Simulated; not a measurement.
# Au2F6Cu, PBE with on-site exact exchange: a self-consistent calculation at fixed positions

Program: an electronic-structure code (development build), plane waves with its own PAW datasets. The cell is a known structure type with other elements put in, at an estimated volume. It was generated, and needn't be a real material.

## Input

Lengths are in Å, energies in eV and positions fractional. Keys for the starting density, mixing and convergence are left out.

```yaml
crystal:
  lattice:
    - [0.0, 3.91564381, 3.91564381]
    - [3.91564381, 0.0, 3.91564381]
    - [3.91564381, 3.91564381, 0.0]
  atoms:
    - { symbol: Au, position: [0.25, 0.25, 0.25], spin: 0.0 }
    - { symbol: Au, position: [0.75, 0.75, 0.75], spin: 0.0 }
    - { symbol: F, position: [0.805, 0.195, 0.195], spin: 0.0 }
    - { symbol: F, position: [0.195, 0.805, 0.195], spin: 0.0 }
    - { symbol: F, position: [0.195, 0.805, 0.805], spin: 0.0 }
    - { symbol: F, position: [0.805, 0.195, 0.805], spin: 0.0 }
    - { symbol: F, position: [0.195, 0.195, 0.805], spin: 0.0 }
    - { symbol: F, position: [0.805, 0.805, 0.195], spin: 0.0 }
    - { symbol: Cu, position: [0.0, 0.0, 0.0], spin: 1.0 }
kpoints:
  mp_grid: { grid: [4, 4, 4], shift: [0.0, 0.0, 0.0] }
magnetization:
  spin_polarized: true
scf:
  occupations: { method: tetrahedron }
hamiltonian:
  pseudopotentials: { kind: paw }
  xc: pbe
  hubbard:
    projectors: all-electron-ortho-atomic
    sites: [{ species: Cu, l: d, exx: { coeff: 0.31 } }]
basis:
  ecutwfc: 420
```

## Result

- Free energy: -37738.1377 eV per cell, -4193.1264 eV per atom (its zero depends on the PAW datasets)
- Valence electrons: 99
- k-points at the start of the run: 36 (the crystal's symmetry wasn't imposed)
- Spin: collinear
- Total spin moment of the cell: about 0.9 μB

Electrons near each atom are the smooth valence density's integral over a sphere (radii in Å: Au 1.40, F 0.96, Cu 1.40). The spheres may overlap, only waves up to 11 Å⁻¹ are summed, and the values aren't ionic charges. The spin moments are the program's own, from other spheres that don't overlap.

| Atom | Electrons | Spin moment, μB |
|---|---|---|
| Au 1 | 17.42 | 0.01 |
| Au 2 | 17.42 | 0.01 |
| F 3 | 6.95 | 0.02 |
| F 4 | 6.95 | 0.02 |
| F 5 | 6.95 | 0.02 |
| F 6 | 6.95 | 0.02 |
| F 7 | 6.99 | 0.11 |
| F 8 | 6.99 | 0.11 |
| Cu 9 | 28.49 | 0.50 |

Eigenvalues of the Hubbard occupation matrices (spin up; spin down):

- Cu 9 3d: 0.58 0.95 0.98 0.98 0.98; 0.51 0.55 0.98 0.98 0.98

Long-wave Fourier components of the smooth valence density, as its integral over the cell times exp(-iG·r), in electrons:

| h k l | d, Å | Re | Im |
|---|---|---|---|
| 0 0 1 | 4.521 | 29.0 | 0.00 |
| 0 1 0 | 4.521 | 29.0 | 0.00 |
| 1 0 0 | 4.521 | 29.0 | 0.00 |
| 1 1 1 | 4.521 | 29.0 | 0.00 |
| 0 1 1 | 3.916 | 2.38 | 0.00 |
| 1 0 1 | 3.916 | 2.38 | 0.00 |
| 1 1 0 | 3.916 | 2.22 | 0.00 |
| 0 1 -1 | 2.769 | 29.8 | 0.00 |
| 1 0 -1 | 2.769 | 29.8 | 0.00 |
| 1 1 2 | 2.769 | 29.9 | 0.00 |
| 1 2 1 | 2.769 | 29.8 | 0.00 |
| 1 -1 0 | 2.769 | 29.9 | 0.00 |
| 2 1 1 | 2.769 | 29.8 | 0.00 |
| 0 1 2 | 2.361 | 10.8 | 0.00 |

This state isn't known to be the ground state.
